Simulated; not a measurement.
# Se4Co3, PBE: a self-consistent calculation at fixed positions

Program: an electronic-structure code (development build), plane waves with its own PAW datasets. The cell matches entry 9012804 of the Crystallography Open Database, at 0.980 times its volume per atom.

## Input

Lengths are in Å, energies in eV and positions fractional. Keys for the starting density, mixing and convergence are left out.

```yaml
crystal:
  lattice:
    - [0.0, 3.549505, 0.0]
    - [5.925891, -1.774752, 0.0]
    - [2.985212, 0.0, -5.314144]
  atoms:
    - { symbol: Se, position: [0.6181, 0.2362, 0.041] }
    - { symbol: Se, position: [0.3819, 0.7638, 0.959] }
    - { symbol: Se, position: [0.1346, 0.2692, 0.54] }
    - { symbol: Se, position: [0.8654, 0.7308, 0.46] }
    - { symbol: Co, position: [0.5, 0.0, 0.5] }
    - { symbol: Co, position: [0.7567, 0.5134, 0.222] }
    - { symbol: Co, position: [0.2433, 0.4866, 0.778] }
kpoints:
  mp_grid: { grid: [5, 4, 4], shift: [0.5, 0.0, 0.5] }
magnetization:
  spin_polarized: false
scf:
  occupations: { method: fermi_dirac, width: 0.0985 }
  lower_state_search: "off"
hamiltonian:
  pseudopotentials: { kind: paw }
  xc: pbe
basis:
  ecutwfc: 420
```

## Result

- Free energy: -37256.5271 eV per cell, -5322.3610 eV per atom (its zero depends on the PAW datasets)
- Energy extrapolated to zero smearing: -37256.4218 eV per cell
- Valence electrons: 115
- k-points at the start of the run: 40
- Spin: not polarised

Electrons near each atom are the smooth valence density's integral over a sphere (radii in Å: Se 1.40, Co 1.39). The spheres may overlap, only waves up to 11 Å⁻¹ are summed, and the values aren't ionic charges.

| Atom | Electrons |
|---|---|
| Se 1 | 15.15 |
| Se 2 | 15.15 |
| Se 3 | 15.17 |
| Se 4 | 15.17 |
| Co 5 | 16.88 |
| Co 6 | 17.03 |
| Co 7 | 17.03 |

Long-wave Fourier components of the smooth valence density, as its integral over the cell times exp(-iG·r), in electrons:

| h k l | d, Å | Re | Im |
|---|---|---|---|
| 0 0 1 | 5.314 | -9.91 | 0.00 |
| 0 1 1 | 5.185 | -12.7 | 0.00 |
| 0 1 0 | 5.167 | -16.0 | 0.00 |
| 1 0 0 | 3.357 | -13.8 | 0.00 |
| 1 -1 0 | 3.357 | -13.8 | 0.00 |
| 1 0 1 | 3.067 | 16.1 | 0.00 |
| 1 -1 -1 | 3.067 | 16.1 | 0.00 |
| 0 1 2 | 3.046 | 15.4 | 0.00 |
| 0 1 -1 | 3.035 | -14.7 | 0.00 |
| 0 2 1 | 2.963 | -14.8 | 0.00 |
| 0 0 2 | 2.657 | 24.5 | 0.00 |
| 1 0 -1 | 2.654 | -45.3 | 0.00 |
| 1 -1 1 | 2.654 | -45.3 | 0.00 |
| 1 1 1 | 2.621 | 22.5 | 0.00 |

This state isn't known to be the ground state.
